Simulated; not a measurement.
# Si4Nb4Ir3Co, PBE: a self-consistent calculation at fixed positions

Program: an electronic-structure code (development build), plane waves with its own PAW datasets. The cell is a crystal's, with a point defect. It was generated, and needn't be a real material.

## Input

Lengths are in Å, energies in eV and positions fractional. Keys for the starting density, mixing and convergence are left out.

```yaml
crystal:
  lattice:
    - [6.470106, -0.032723, -0.035793]
    - [-0.019364, 3.825854, -0.047443]
    - [-0.040617, -0.090979, 7.408943]
  atoms:
    - { symbol: Si, position: [0.736024, 0.24564, 0.37948] }
    - { symbol: Si, position: [0.758117, 0.756677, 0.870751] }
    - { symbol: Si, position: [0.248679, 0.221524, 0.120263] }
    - { symbol: Si, position: [0.256122, 0.741052, 0.629947] }
    - { symbol: Nb, position: [0.975639, 0.240442, 0.685743] }
    - { symbol: Nb, position: [0.541944, 0.753863, 0.189339] }
    - { symbol: Nb, position: [0.462763, 0.283372, 0.819276] }
    - { symbol: Nb, position: [0.02141, 0.759547, 0.330076] }
    - { symbol: Ir, position: [0.352753, 0.317794, 0.460909] }
    - { symbol: Ir, position: [0.154438, 0.767568, 0.929118] }
    - { symbol: Ir, position: [0.836559, 0.259176, 0.072447] }
    - { symbol: Co, position: [0.663448, 0.731919, 0.545839] }
kpoints:
  mp_grid: { grid: [3, 5, 3], shift: [0.0, 0.5, 0.5] }
magnetization:
  spin_polarized: false
scf:
  occupations: { method: fermi_dirac }
  lower_state_search: "off"
hamiltonian:
  pseudopotentials: { kind: paw }
  xc: pbe
basis:
  ecutwfc: 420
```

## Result

- Free energy: -61692.3924 eV per cell, -5141.0327 eV per atom (its zero depends on the PAW datasets)
- Energy extrapolated to zero smearing: -61692.2884 eV per cell
- Valence electrons: 136
- k-points at the start of the run: 23
- Spin: not polarised

Electrons near each atom are the smooth valence density's integral over a sphere (radii in Å: Si 1.40, Nb 1.40, Ir 1.40, Co 1.39). The spheres may overlap, only waves up to 11 Å⁻¹ are summed, and the values aren't ionic charges.

| Atom | Electrons |
|---|---|
| Si 1 | 4.06 |
| Si 2 | 3.85 |
| Si 3 | 3.89 |
| Si 4 | 4.47 |
| Nb 5 | 11.30 |
| Nb 6 | 11.32 |
| Nb 7 | 11.34 |
| Nb 8 | 11.24 |
| Ir 9 | 16.33 |
| Ir 10 | 16.30 |
| Ir 11 | 16.21 |
| Co 12 | 16.98 |

Long-wave Fourier components of the smooth valence density, as its integral over the cell times exp(-iG·r), in electrons:

| h k l | d, Å | Re | Im |
|---|---|---|---|
| 0 0 1 | 7.407 | -3.55 | 1.21 |
| 1 0 0 | 6.470 | -0.72 | 2.53 |
| 1 0 -1 | 4.900 | 7.21 | -2.25 |
| 1 0 1 | 4.846 | 18.6 | -0.83 |
| 0 1 0 | 3.825 | -6.19 | 3.09 |
| 0 0 2 | 3.703 | 15.4 | -0.48 |
| 0 1 -1 | 3.433 | -1.87 | -3.57 |
| 0 1 1 | 3.365 | 13.3 | -4.28 |
| 1 -1 0 | 3.308 | 8.60 | 1.46 |
| 1 1 0 | 3.278 | 3.66 | 0.80 |
| 2 0 0 | 3.235 | 3.58 | -1.96 |
| 1 0 -2 | 3.230 | -26.5 | 0.09 |
| 1 0 2 | 3.199 | 19.7 | 2.75 |
| 1 -1 1 | 3.038 | -27.8 | -1.83 |

This state isn't known to be the ground state.
